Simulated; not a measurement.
# Pb2Cl2F2, PBE: a self-consistent calculation at fixed positions

Program: an electronic-structure code (development build), plane waves with its own PAW datasets. The cell is a known structure type with other elements put in, then strained and with its atoms displaced. It was generated, and needn't be a real material.

## Input

Lengths are in Å, energies in eV and positions fractional. Keys for the starting density, mixing and convergence are left out.

```yaml
crystal:
  lattice:
    - [4.228353, 0.039077, -0.02464]
    - [0.039077, 4.138675, 0.01101]
    - [-0.044742, 0.019991, 7.565748]
  atoms:
    - { symbol: Pb, position: [0.992047, 0.484488, 0.199444] }
    - { symbol: Pb, position: [0.506191, 0.997121, 0.826038] }
    - { symbol: Cl, position: [0.986458, 0.506845, 0.652327] }
    - { symbol: Cl, position: [0.432294, 0.00274, 0.373811] }
    - { symbol: F, position: [0.470395, 0.475154, 0.003327] }
    - { symbol: F, position: [0.039512, 0.974072, 0.994215] }
kpoints:
  mp_grid: { grid: [4, 4, 3], shift: [0.0, 0.5, 0.5] }
magnetization:
  spin_polarized: false
scf:
  occupations: { method: fermi_dirac }
  lower_state_search: "off"
hamiltonian:
  pseudopotentials: { kind: paw }
  xc: pbe
basis:
  ecutwfc: 420
```

## Result

- Free energy: -27593.3966 eV per cell, -4598.8994 eV per atom (its zero depends on the PAW datasets)
- Energy extrapolated to zero smearing: -27593.3966 eV per cell
- Valence electrons: 56
- k-points at the start of the run: 24
- Spin: not polarised

Electrons near each atom are the smooth valence density's integral over a sphere (radii in Å: Pb 1.40, Cl 1.28, F 0.96). The spheres may overlap, only waves up to 11 Å⁻¹ are summed, and the values aren't ionic charges.

| Atom | Electrons |
|---|---|
| Pb 1 | 11.69 |
| Pb 2 | 11.74 |
| Cl 3 | 6.17 |
| Cl 4 | 6.16 |
| F 5 | 6.68 |
| F 6 | 6.68 |

Long-wave Fourier components of the smooth valence density, as its integral over the cell times exp(-iG·r), in electrons:

| h k l | d, Å | Re | Im |
|---|---|---|---|
| 0 0 1 | 7.565 | 14.8 | 0.07 |
| 1 0 0 | 4.228 | 0.36 | -3.47 |
| 0 1 0 | 4.138 | 0.03 | -0.58 |
| 0 0 2 | 3.783 | -2.07 | 2.46 |
| 1 0 -1 | 3.709 | 0.41 | 8.11 |
| 1 0 1 | 3.672 | -2.61 | -10.5 |
| 0 1 1 | 3.639 | -0.48 | 9.39 |
| 0 1 -1 | 3.622 | 1.97 | -9.77 |
| 1 1 0 | 2.985 | -10.8 | -1.11 |
| 1 -1 0 | 2.930 | -10.5 | -3.17 |
| 1 0 -2 | 2.836 | -4.32 | 12.4 |
| 1 0 2 | 2.803 | -1.03 | -17.8 |
| 0 1 2 | 2.800 | 2.11 | 16.9 |
| 0 1 -2 | 2.784 | 2.91 | -15.9 |

This state isn't known to be the ground state.
